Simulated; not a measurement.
# Cl4, HSE06: a self-consistent calculation at fixed positions

Program: an electronic-structure code (development build), plane waves with its own PAW datasets. The cell is a known structure type with other elements put in, at an estimated volume. It was generated, and needn't be a real material.

## Input

Lengths are in Å, energies in eV and positions fractional. Keys for the starting density, mixing and convergence are left out.

```yaml
crystal:
  lattice:
    - [3.106871, 2.115744, 0.0]
    - [3.106871, -2.115744, 0.0]
    - [0.0, 0.0, -8.194396]
  atoms:
    - { symbol: Cl, position: [0.1381, 0.8619, 0.8891] }
    - { symbol: Cl, position: [0.3619, 0.6381, 0.3891] }
    - { symbol: Cl, position: [0.8619, 0.1381, 0.1109] }
    - { symbol: Cl, position: [0.6381, 0.3619, 0.6109] }
kpoints:
  mp_grid: { grid: [3, 3, 1], shift: [0, 0, 0] }
magnetization:
  spin_polarized: false
scf:
  occupations: { method: fermi_dirac }
hamiltonian:
  pseudopotentials: { kind: paw }
  xc: hse06
basis:
  ecutwfc: 420
```

## Result

The hybrid ran on the mesh above. Its free energy and density were then corrected to a 5×5×3 mesh, by adding the change that a PBE run showed between the two meshes.

- Free energy: -4319.7830 eV per cell, -1079.9457 eV per atom (its zero depends on the PAW datasets)
- Valence electrons: 28
- k-points at the start of the run: 4
- Spin: not polarised

Electrons near each atom are the smooth valence density's integral over a sphere (radii in Å: Cl 1.28). The spheres may overlap, only waves up to 11 Å⁻¹ are summed, and the values aren't ionic charges.

| Atom | Electrons |
|---|---|
| Cl 1 | 6.06 |
| Cl 2 | 6.06 |
| Cl 3 | 6.06 |
| Cl 4 | 6.06 |

Long-wave Fourier components of the smooth valence density, as its integral over the cell times exp(-iG·r), in electrons:

| h k l | d, Å | Re | Im |
|---|---|---|---|
| 0 0 2 | 4.097 | 3.41 | 0.00 |
| 0 1 1 | 3.217 | 7.26 | 0.00 |
| 0 1 -1 | 3.217 | 7.26 | 0.00 |
| 1 0 1 | 3.217 | 7.26 | 0.00 |
| 1 0 -1 | 3.217 | 7.26 | 0.00 |
| 1 1 0 | 3.107 | 13.8 | 0.00 |
| 0 1 2 | 2.660 | -8.48 | 0.00 |
| 0 1 -2 | 2.660 | 8.48 | 0.00 |
| 1 0 2 | 2.660 | 8.48 | 0.00 |
| 1 0 -2 | 2.660 | -8.48 | 0.00 |
| 1 1 2 | 2.476 | 1.80 | 0.00 |
| 1 1 -2 | 2.476 | 1.80 | 0.00 |
| 0 1 3 | 2.153 | -2.69 | 0.00 |
| 0 1 -3 | 2.153 | -2.69 | 0.00 |

This state isn't known to be the ground state.
